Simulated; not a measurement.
# Zn8SbSe3, a composed functional: a self-consistent calculation at fixed positions

Program: an electronic-structure code (development build), plane waves with its own PAW datasets. The cell is a known structure type with other elements put in, at an estimated volume. It was generated, and needn't be a real material.

## Input

Lengths are in Å, energies in eV and positions fractional. Keys for the starting density, mixing and convergence are left out.

```yaml
crystal:
  lattice:
    - [5.980466, 0.0, 0.0]
    - [0.878576, 5.935368, 0.0]
    - [0.820269, 0.067558, 6.520215]
  atoms:
    - { symbol: Zn, position: [0.50023, 0.24321, 0.91687] }
    - { symbol: Zn, position: [0.49977, 0.75679, 0.08313] }
    - { symbol: Zn, position: [0.83411, 0.22296, 0.49312] }
    - { symbol: Zn, position: [0.16589, 0.77704, 0.50688] }
    - { symbol: Zn, position: [0.71984, 0.70372, 0.43366] }
    - { symbol: Zn, position: [0.28016, 0.29628, 0.56634] }
    - { symbol: Sb, position: [0.0, 0.5, 0.5] }
    - { symbol: Se, position: [0.0, 0.0, 0.0] }
    - { symbol: Se, position: [0.65577, 0.2333, 0.16952] }
    - { symbol: Se, position: [0.34423, 0.7667, 0.83048] }
    - { symbol: Zn, position: [0.10925, 0.46646, 0.20112] }
    - { symbol: Zn, position: [0.89075, 0.53354, 0.79888] }
kpoints:
  mp_grid: { grid: [3, 3, 3], shift: [0.0, 0.0, 0.0] }
magnetization:
  spin_polarized: false
scf:
  occupations: { method: fermi_dirac }
  lower_state_search: "off"
hamiltonian:
  pseudopotentials: { kind: paw }
  xc: { exchange: pbe, correlation: lyp }
basis:
  ecutwfc: 420
```

## Result

- Free energy: -49419.6327 eV per cell, -4118.3027 eV per atom (its zero depends on the PAW datasets)
- Energy extrapolated to zero smearing: -49419.5663 eV per cell
- Valence electrons: 159
- k-points at the start of the run: 14
- Spin: not polarised

Electrons near each atom are the smooth valence density's integral over a sphere (radii in Å: Zn 1.40, Sb 1.40, Se 1.40). The spheres may overlap, only waves up to 11 Å⁻¹ are summed, and the values aren't ionic charges.

| Atom | Electrons |
|---|---|
| Zn 1 | 11.59 |
| Zn 2 | 11.59 |
| Zn 3 | 11.71 |
| Zn 4 | 11.71 |
| Zn 5 | 11.73 |
| Zn 6 | 11.73 |
| Sb 7 | 15.61 |
| Se 8 | 14.98 |
| Se 9 | 15.46 |
| Se 10 | 15.46 |
| Zn 11 | 11.77 |
| Zn 12 | 11.77 |

Long-wave Fourier components of the smooth valence density, as its integral over the cell times exp(-iG·r), in electrons:

| h k l | d, Å | Re | Im |
|---|---|---|---|
| 0 0 1 | 6.520 | -0.72 | 0.00 |
| 0 1 0 | 5.935 | -18.0 | 0.00 |
| 1 0 0 | 5.872 | 13.0 | 0.00 |
| 1 0 1 | 4.655 | -9.00 | 0.00 |
| 1 1 0 | 4.512 | 4.44 | 0.00 |
| 0 1 1 | 4.412 | 12.6 | 0.00 |
| 0 1 -1 | 4.367 | 32.3 | 0.00 |
| 1 0 -1 | 4.120 | -39.2 | 0.00 |
| 1 -1 0 | 3.902 | -28.6 | 0.00 |
| 1 1 1 | 3.900 | 33.4 | 0.00 |
| 1 1 -1 | 3.545 | 14.6 | 0.00 |
| 1 -1 1 | 3.464 | 17.5 | 0.00 |
| 0 0 2 | 3.260 | 32.5 | 0.00 |
| 1 -1 -1 | 3.244 | -7.35 | 0.00 |

This state isn't known to be the ground state.
